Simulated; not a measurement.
# O8Dy2V2, PBE: a self-consistent calculation at fixed positions

Program: an electronic-structure code (development build), plane waves with its own PAW datasets. The cell is strained, with displaced atoms. It was generated, and needn't be a real material.

## Input

Lengths are in Å, energies in eV and positions fractional. Keys for the starting density, mixing and convergence are left out.

```yaml
crystal:
  lattice:
    - [-3.666286, 3.545884, 3.165334]
    - [3.761962, -3.532751, 3.25873]
    - [3.679662, 3.546128, -3.150474]
  atoms:
    - { symbol: O, position: [0.51136, 0.321547, 0.14764] }
    - { symbol: O, position: [0.058836, 0.383324, 0.323176] }
    - { symbol: O, position: [0.111045, 0.318121, 0.794716] }
    - { symbol: O, position: [0.067911, 0.746658, 0.676108] }
    - { symbol: O, position: [0.308225, 0.935815, 0.325001] }
    - { symbol: O, position: [0.652569, 0.504663, 0.794403] }
    - { symbol: O, position: [0.594631, 0.945357, 0.736947] }
    - { symbol: O, position: [0.70085, 0.890435, 0.234071] }
    - { symbol: Dy, position: [0.981916, 0.970626, 0.998527] }
    - { symbol: Dy, position: [0.784499, 0.274254, 0.543448] }
    - { symbol: V, position: [0.538568, 0.539503, 0.01507] }
    - { symbol: V, position: [0.258054, 0.78352, 0.517006] }
kpoints:
  mp_grid: { grid: [4, 4, 4], shift: [0.0, 0.5, 0.5] }
magnetization:
  spin_polarized: false
scf:
  occupations: { method: fermi_dirac }
  lower_state_search: "off"
hamiltonian:
  pseudopotentials: { kind: paw }
  xc: pbe
basis:
  ecutwfc: 420
```

## Result

- Free energy: -31578.7199 eV per cell, -2631.5600 eV per atom (its zero depends on the PAW datasets)
- Energy extrapolated to zero smearing: -31577.9137 eV per cell
- Valence electrons: 114
- k-points at the start of the run: 32
- Spin: not polarised

Electrons near each atom are the smooth valence density's integral over a sphere (radii in Å: O 0.95, Dy 1.40, V 1.40). The spheres may overlap, only waves up to 11 Å⁻¹ are summed, and the values aren't ionic charges.

| Atom | Electrons |
|---|---|
| O 1 | 5.67 |
| O 2 | 5.54 |
| O 3 | 5.67 |
| O 4 | 5.76 |
| O 5 | 5.77 |
| O 6 | 5.76 |
| O 7 | 5.74 |
| O 8 | 5.63 |
| Dy 9 | 17.79 |
| Dy 10 | 18.13 |
| V 11 | 14.09 |
| V 12 | 14.64 |

Long-wave Fourier components of the smooth valence density, as its integral over the cell times exp(-iG·r), in electrons:

| h k l | d, Å | Re | Im |
|---|---|---|---|
| 0 0 1 | 5.142 | -0.39 | 5.96 |
| 1 -1 0 | 5.124 | -3.05 | -0.27 |
| 0 1 0 | 4.934 | 5.55 | -0.73 |
| 1 0 -1 | 4.792 | 2.35 | -1.59 |
| 1 0 0 | 4.770 | 6.35 | 9.83 |
| 0 1 -1 | 4.751 | 2.52 | 9.57 |
| 1 -1 -1 | 3.720 | 51.8 | 3.35 |
| 1 -1 1 | 3.546 | 52.3 | -5.52 |
| 1 1 -1 | 3.211 | 0.13 | 3.60 |
| 0 1 1 | 2.968 | 0.84 | -0.49 |
| 1 -2 0 | 2.957 | -8.38 | -1.68 |
| 1 0 -2 | 2.902 | -1.22 | -1.62 |
| 2 -1 -1 | 2.899 | -2.73 | -1.08 |
| 1 0 1 | 2.887 | -7.18 | 8.60 |

This state isn't known to be the ground state.
